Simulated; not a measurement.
# Zr4O4S4Se, PBE: a self-consistent calculation at fixed positions

Program: an electronic-structure code (development build), plane waves with its own PAW datasets. The cell is a crystal's, with a point defect. It was generated, and needn't be a real material.

## Input

Lengths are in Å, energies in eV and positions fractional. Keys for the starting density, mixing and convergence are left out.

```yaml
crystal:
  lattice:
    - [5.943386, -0.001318, 0.004578]
    - [-0.001318, 5.938887, 0.004838]
    - [0.004578, 0.004838, 5.949958]
  atoms:
    - { symbol: Zr, position: [0.298623, 0.302955, 0.296542] }
    - { symbol: Zr, position: [0.182275, 0.692867, 0.812179] }
    - { symbol: Zr, position: [0.797756, 0.183114, 0.671952] }
    - { symbol: Zr, position: [0.696949, 0.784367, 0.180965] }
    - { symbol: O, position: [0.935022, 0.934031, 0.93069] }
    - { symbol: O, position: [0.585874, 0.074293, 0.422143] }
    - { symbol: O, position: [0.436292, 0.559789, 0.07777] }
    - { symbol: O, position: [0.07715, 0.421136, 0.579869] }
    - { symbol: S, position: [0.587526, 0.578886, 0.564876] }
    - { symbol: S, position: [0.94371, 0.432332, 0.071784] }
    - { symbol: S, position: [0.061796, 0.92941, 0.442907] }
    - { symbol: S, position: [0.43935, 0.079837, 0.933549] }
    - { symbol: Se, position: [0.278017, 0.733766, 0.241097] }
kpoints:
  mp_grid: { grid: [3, 3, 3], shift: [0.5, 0.0, 0.0] }
magnetization:
  spin_polarized: false
scf:
  occupations: { method: fermi_dirac }
  lower_state_search: "off"
hamiltonian:
  pseudopotentials: { kind: paw }
  xc: pbe
basis:
  ecutwfc: 420
```

## Result

- Free energy: -28095.7174 eV per cell, -2161.2090 eV per atom (its zero depends on the PAW datasets)
- Energy extrapolated to zero smearing: -28095.7173 eV per cell
- Valence electrons: 112
- k-points at the start of the run: 14
- Spin: not polarised

Electrons near each atom are the smooth valence density's integral over a sphere (radii in Å: Zr 1.40, O 0.95, S 1.32, Se 1.40). The spheres may overlap, only waves up to 11 Å⁻¹ are summed, and the values aren't ionic charges.

| Atom | Electrons |
|---|---|
| Zr 1 | 10.00 |
| Zr 2 | 9.98 |
| Zr 3 | 9.96 |
| Zr 4 | 10.05 |
| O 5 | 5.65 |
| O 6 | 5.66 |
| O 7 | 5.92 |
| O 8 | 5.64 |
| S 9 | 5.37 |
| S 10 | 5.46 |
| S 11 | 5.72 |
| S 12 | 5.40 |
| Se 13 | 16.40 |

Long-wave Fourier components of the smooth valence density, as its integral over the cell times exp(-iG·r), in electrons:

| h k l | d, Å | Re | Im |
|---|---|---|---|
| 0 0 1 | 5.950 | 1.17 | -14.9 |
| 1 0 0 | 5.943 | -1.19 | -12.8 |
| 0 1 0 | 5.939 | -2.06 | 13.8 |
| 1 0 1 | 4.208 | -13.2 | 12.3 |
| 0 1 1 | 4.207 | 10.9 | 16.4 |
| 1 -1 0 | 4.202 | -10.7 | 14.9 |
| 1 0 -1 | 4.202 | 12.0 | -17.3 |
| 1 1 0 | 4.200 | 11.8 | 12.1 |
| 0 1 -1 | 4.200 | -13.5 | 10.8 |
| 1 1 1 | 3.435 | 0.00 | 7.44 |
| 1 -1 -1 | 3.432 | 0.44 | 6.95 |
| 1 -1 1 | 3.432 | 7.15 | -9.74 |
| 1 1 -1 | 3.428 | 4.60 | -6.62 |
| 0 0 2 | 2.975 | -9.04 | -3.81 |

This state isn't known to be the ground state.
